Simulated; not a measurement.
# CmAs, PBE +U with spin-orbit coupling: a self-consistent calculation at fixed positions

Program: an electronic-structure code (development build), plane waves with its own PAW datasets. The cell is a known structure type with other elements put in, at an estimated volume, with no exact symmetry. It was generated, and needn't be a real material.

## Input

Lengths are in Å, energies in eV and positions fractional. Keys for the starting density, mixing and convergence are left out.

```yaml
crystal:
  lattice:
    - [0.0, 2.93297273, 2.93297273]
    - [2.93297273, 0.0, 2.93297273]
    - [2.93297273, 2.93297273, 0.0]
  atoms:
    - { symbol: Cm, position: [0.99126258, 0.005558561, 0.017157908] }
    - { symbol: As, position: [0.528161664, 0.460898263, 0.506113653] }
kpoints:
  mp_grid: { grid: [5, 5, 5], shift: [0.0, 0.0, 0.0] }
magnetization:
  noncollinear: true
  spin_orbit: true
scf:
  occupations: { method: gaussian, width: 0.0172 }
hamiltonian:
  pseudopotentials: { kind: paw_fr }
  xc: pbe
  hubbard:
    projectors: all-electron-ortho-atomic
    sites: [{ species: Cm, l: f, u_eff: 4.55 }]
    double_counting: amf
basis:
  ecutwfc: 420
```

## Result

- Free energy: -21169.1163 eV per cell, -10584.5582 eV per atom (its zero depends on the PAW datasets)
- Energy extrapolated to zero smearing: -21169.1159 eV per cell
- Valence electrons: 33
- k-points at the start of the run: 63
- Spin: spinor wavefunctions, with every site's spin moment under 0.01 μB

Electrons near each atom are the smooth valence density's integral over a sphere (radii in Å: Cm 1.40, As 1.40). The spheres may overlap, only waves up to 11 Å⁻¹ are summed, and the values aren't ionic charges.

| Atom | Electrons |
|---|---|
| Cm 1 | 15.38 |
| As 2 | 14.26 |

Eigenvalues of the Hubbard occupation matrices (spin and orbital together):

- Cm 1 5f: 0.01 0.01 0.01 0.01 0.01 0.01 0.62 0.62 0.99 0.99 0.99 0.99 0.99 0.99

Long-wave Fourier components of the smooth valence density, as its integral over the cell times exp(-iG·r), in electrons:

| h k l | d, Å | Re | Im |
|---|---|---|---|
| 0 0 1 | 3.387 | -0.25 | -0.74 |
| 0 1 0 | 3.387 | 0.13 | -3.04 |
| 1 0 0 | 3.387 | -0.04 | 2.52 |
| 1 1 1 | 3.387 | -0.23 | -1.28 |
| 0 1 1 | 2.933 | 19.0 | 0.74 |
| 1 0 1 | 2.933 | 19.0 | -2.63 |
| 1 1 0 | 2.933 | 19.3 | 0.87 |
| 0 1 -1 | 2.074 | 12.9 | 2.49 |
| 1 0 -1 | 2.074 | 13.1 | -0.07 |
| 1 1 2 | 2.074 | 13.1 | -1.20 |
| 1 2 1 | 2.074 | 12.9 | 1.29 |
| 1 -1 0 | 2.074 | 12.6 | -2.50 |
| 2 1 1 | 2.074 | 13.2 | -1.27 |
| 0 1 2 | 1.769 | -1.93 | -2.11 |

A later search on this cell and these settings reached a state 566 meV per atom lower, so the state above isn't the ground state. An open f shell has many self-consistent states, and a run often ends in a higher one.
